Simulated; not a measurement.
# Ge2Zr2S2, r2SCAN: a self-consistent calculation at fixed positions

Program: an electronic-structure code (development build), plane waves with its own PAW datasets. The cell is a known structure type with other elements put in, at an estimated volume. It was generated, and needn't be a real material.

## Input

Lengths are in Å, energies in eV and positions fractional. Keys for the starting density, mixing and convergence are left out.

```yaml
crystal:
  lattice:
    - [3.598647, 0.0, 0.0]
    - [0.0, 3.598647, 0.0]
    - [0.0, 0.0, 7.915029]
  atoms:
    - { symbol: Ge, position: [0.0, 0.0, 0.0] }
    - { symbol: Ge, position: [0.5, 0.5, 0.0] }
    - { symbol: Zr, position: [0.0, 0.5, 0.275] }
    - { symbol: Zr, position: [0.5, 0.0, 0.725] }
    - { symbol: S, position: [0.0, 0.5, 0.617] }
    - { symbol: S, position: [0.5, 0.0, 0.383] }
kpoints:
  mp_grid: { grid: [5, 5, 3], shift: [0.0, 0.0, 0.0] }
magnetization:
  spin_polarized: false
scf:
  occupations: { method: fermi_dirac, width: 0.0255 }
  lower_state_search: "off"
hamiltonian:
  pseudopotentials: { kind: paw }
  xc: r2scan
basis:
  ecutwfc: 500
```

## Result

- Free energy: -18815.1854 eV per cell, -3135.8642 eV per atom (its zero depends on the PAW datasets)
- Energy extrapolated to zero smearing: -18815.1835 eV per cell
- Valence electrons: 64
- k-points at the start of the run: 12
- Spin: not polarised

Electrons near each atom are the smooth valence density's integral over a sphere (radii in Å: Ge 1.40, Zr 1.40, S 1.32). The spheres may overlap, only waves up to 11 Å⁻¹ are summed, and the values aren't ionic charges.

| Atom | Electrons |
|---|---|
| Ge 1 | 13.37 |
| Ge 2 | 13.37 |
| Zr 3 | 10.01 |
| Zr 4 | 10.01 |
| S 5 | 5.51 |
| S 6 | 5.51 |

Long-wave Fourier components of the smooth valence density, as its integral over the cell times exp(-iG·r), in electrons:

| h k l | d, Å | Re | Im |
|---|---|---|---|
| 0 0 1 | 7.915 | 15.0 | 0.00 |
| 0 0 2 | 3.958 | 8.31 | 0.00 |
| 0 1 1 | 3.276 | 0.00 | 8.74 |
| 0 1 -1 | 3.276 | 0.00 | -8.74 |
| 1 0 1 | 3.276 | 0.00 | -8.74 |
| 1 0 -1 | 3.276 | 0.00 | 8.74 |
| 0 1 2 | 2.663 | 0.00 | 1.15 |
| 0 1 -2 | 2.663 | 0.00 | -1.15 |
| 1 0 2 | 2.663 | 0.00 | -1.15 |
| 1 0 -2 | 2.663 | 0.00 | 1.15 |
| 0 0 3 | 2.638 | 24.6 | 0.00 |
| 1 1 0 | 2.545 | 4.26 | 0.00 |
| 1 -1 0 | 2.545 | 4.26 | 0.00 |
| 1 1 1 | 2.422 | 20.8 | 0.00 |

This state isn't known to be the ground state.
